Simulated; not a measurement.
# C3NH5, PBE: a self-consistent calculation at fixed positions

Program: an electronic-structure code (development build), plane waves with its own PAW datasets. The system is an isolated atom, molecule or cluster in a periodic box.

## Input

Lengths are in Å, energies in eV and positions fractional. Keys for the starting density, mixing and convergence are left out.

```yaml
crystal:
  lattice:
    - [11.790058, 0.0, 0.0]
    - [0.0, 9.824927, 0.0]
    - [0.0, 0.0, 12.204232]
  atoms:
    - { symbol: C, position: [0.490240642, 0.458942908, 0.424200031] }
    - { symbol: "N", position: [0.611082697, 0.407198247, 0.408508302] }
    - { symbol: C, position: [0.461047124, 0.505515755, 0.519428215] }
    - { symbol: C, position: [0.431404408, 0.562513492, 0.614602705] }
    - { symbol: H, position: [0.430399922, 0.449029445, 0.360248508] }
    - { symbol: H, position: [0.660672318, 0.479172062, 0.440820383] }
    - { symbol: H, position: [0.623127357, 0.407336532, 0.327811948] }
    - { symbol: H, position: [0.339327682, 0.574017002, 0.627785784] }
    - { symbol: H, position: [0.489475887, 0.592801753, 0.672188052] }
kpoints:
  mp_grid: { grid: [1, 1, 1], shift: [0.0, 0.0, 0.0] }
magnetization:
  spin_polarized: false
scf:
  occupations: { method: fermi_dirac }
  lower_state_search: "off"
hamiltonian:
  pseudopotentials: { kind: paw }
  xc: pbe
basis:
  ecutwfc: 420
```

## Result

- Free energy: -1212.6532 eV per cell, -134.7392 eV per atom (its zero depends on the PAW datasets)
- Energy extrapolated to zero smearing: -1212.6277 eV per cell
- Valence electrons: 22
- k-points at the start of the run: 1
- Spin: not polarised

Electrons near each atom are the smooth valence density's integral over a sphere (radii in Å: C 1.06, N 1.02, H 0.66). The spheres may overlap, only waves up to 11 Å⁻¹ are summed, and the values aren't ionic charges.

| Atom | Electrons |
|---|---|
| C 1 | 4.68 |
| N 2 | 5.40 |
| C 3 | 4.58 |
| C 4 | 4.61 |
| H 5 | 0.90 |
| H 6 | 1.00 |
| H 7 | 1.01 |
| H 8 | 0.84 |
| H 9 | 0.94 |

Long-wave Fourier components of the smooth valence density, as its integral over the cell times exp(-iG·r), in electrons:

| h k l | d, Å | Re | Im |
|---|---|---|---|
| 0 0 1 | 12.204 | -17.5 | -1.72 |
| 1 0 0 | 11.790 | -18.4 | 0.52 |
| 0 1 0 | 9.825 | -19.1 | -2.12 |
| 1 0 1 | 8.479 | 18.6 | 0.67 |
| 1 0 -1 | 8.479 | 10.8 | -1.71 |
| 0 1 1 | 7.653 | 11.1 | 3.33 |
| 0 1 -1 | 7.653 | 19.5 | 0.54 |
| 1 1 0 | 7.548 | 19.2 | 1.40 |
| 1 -1 0 | 7.548 | 13.1 | -1.60 |
| 1 1 1 | 6.419 | -15.1 | -2.71 |
| 1 1 -1 | 6.419 | -15.4 | 0.22 |
| 1 -1 1 | 6.419 | -17.2 | 1.08 |
| 1 -1 -1 | 6.419 | -4.13 | 2.10 |
| 0 0 2 | 6.102 | 7.36 | 3.23 |

This state isn't known to be the ground state.
